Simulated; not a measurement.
# Ag2Te4Ga2, PBEsol: a self-consistent calculation at fixed positions

Program: an electronic-structure code (development build), plane waves with its own PAW datasets. The cell is disordered. It was generated, and needn't be a real material.

## Input

Lengths are in Å, energies in eV and positions fractional. Keys for the starting density, mixing and convergence are left out.

```yaml
crystal:
  lattice:
    - [6.789671, -0.071654, 0.614968]
    - [1.047913, 6.255498, 0.139249]
    - [0.289158, 1.157037, 6.210943]
  atoms:
    - { symbol: Ag, position: [0.377191, 0.542145, 0.150383] }
    - { symbol: Ag, position: [0.737786, 0.17614, 0.482921] }
    - { symbol: Te, position: [0.168636, 0.294661, 0.602615] }
    - { symbol: Te, position: [0.739816, 0.51871, 0.790677] }
    - { symbol: Te, position: [0.421348, 0.849423, 0.482454] }
    - { symbol: Te, position: [0.9129, 0.721757, 0.303516] }
    - { symbol: Ga, position: [0.072984, 0.235381, 0.099066] }
    - { symbol: Ga, position: [0.033113, 0.838772, 0.801591] }
kpoints:
  mp_grid: { grid: [3, 3, 3], shift: [0.0, 0.0, 0.0] }
magnetization:
  spin_polarized: false
scf:
  occupations: { method: fermi_dirac }
  lower_state_search: "off"
hamiltonian:
  pseudopotentials: { kind: paw }
  xc: pbesol
basis:
  ecutwfc: 420
```

## Result

- Free energy: -50133.6690 eV per cell, -6266.7086 eV per atom (its zero depends on the PAW datasets)
- Energy extrapolated to zero smearing: -50133.5724 eV per cell
- Valence electrons: 128
- k-points at the start of the run: 14
- Spin: not polarised

Electrons near each atom are the smooth valence density's integral over a sphere (radii in Å: Ag 1.40, Te 1.40, Ga 1.40). The spheres may overlap, only waves up to 11 Å⁻¹ are summed, and the values aren't ionic charges.

| Atom | Electrons |
|---|---|
| Ag 1 | 17.80 |
| Ag 2 | 17.79 |
| Te 3 | 13.93 |
| Te 4 | 13.94 |
| Te 5 | 13.90 |
| Te 6 | 13.91 |
| Ga 7 | 11.55 |
| Ga 8 | 11.58 |

Long-wave Fourier components of the smooth valence density, as the integral over the cell of the density times exp(-iG·r), in electrons:

| h k l | d, Å | Re | Im |
|---|---|---|---|
| 1 0 0 | 6.698 | 14.0 | -0.05 |
| 0 0 1 | 6.151 | -19.6 | -4.32 |
| 0 1 0 | 6.149 | -13.4 | 0.65 |
| 1 1 0 | 4.862 | 8.35 | -4.93 |
| 0 1 1 | 4.840 | -15.1 | 10.2 |
| 1 0 1 | 4.783 | 0.16 | -3.43 |
| 1 1 1 | 4.322 | 21.7 | -4.14 |
| 1 0 -1 | 4.315 | 15.6 | -18.5 |
| 1 -1 0 | 4.257 | 6.86 | 8.84 |
| 0 1 -1 | 3.982 | -23.4 | 2.39 |
| 1 -1 -1 | 3.618 | 4.50 | -4.11 |
| 1 1 -1 | 3.452 | -5.99 | 1.37 |
| 1 -1 1 | 3.394 | 44.7 | -4.67 |
| 2 0 0 | 3.349 | -3.66 | 7.64 |

This state isn't known to be the ground state.
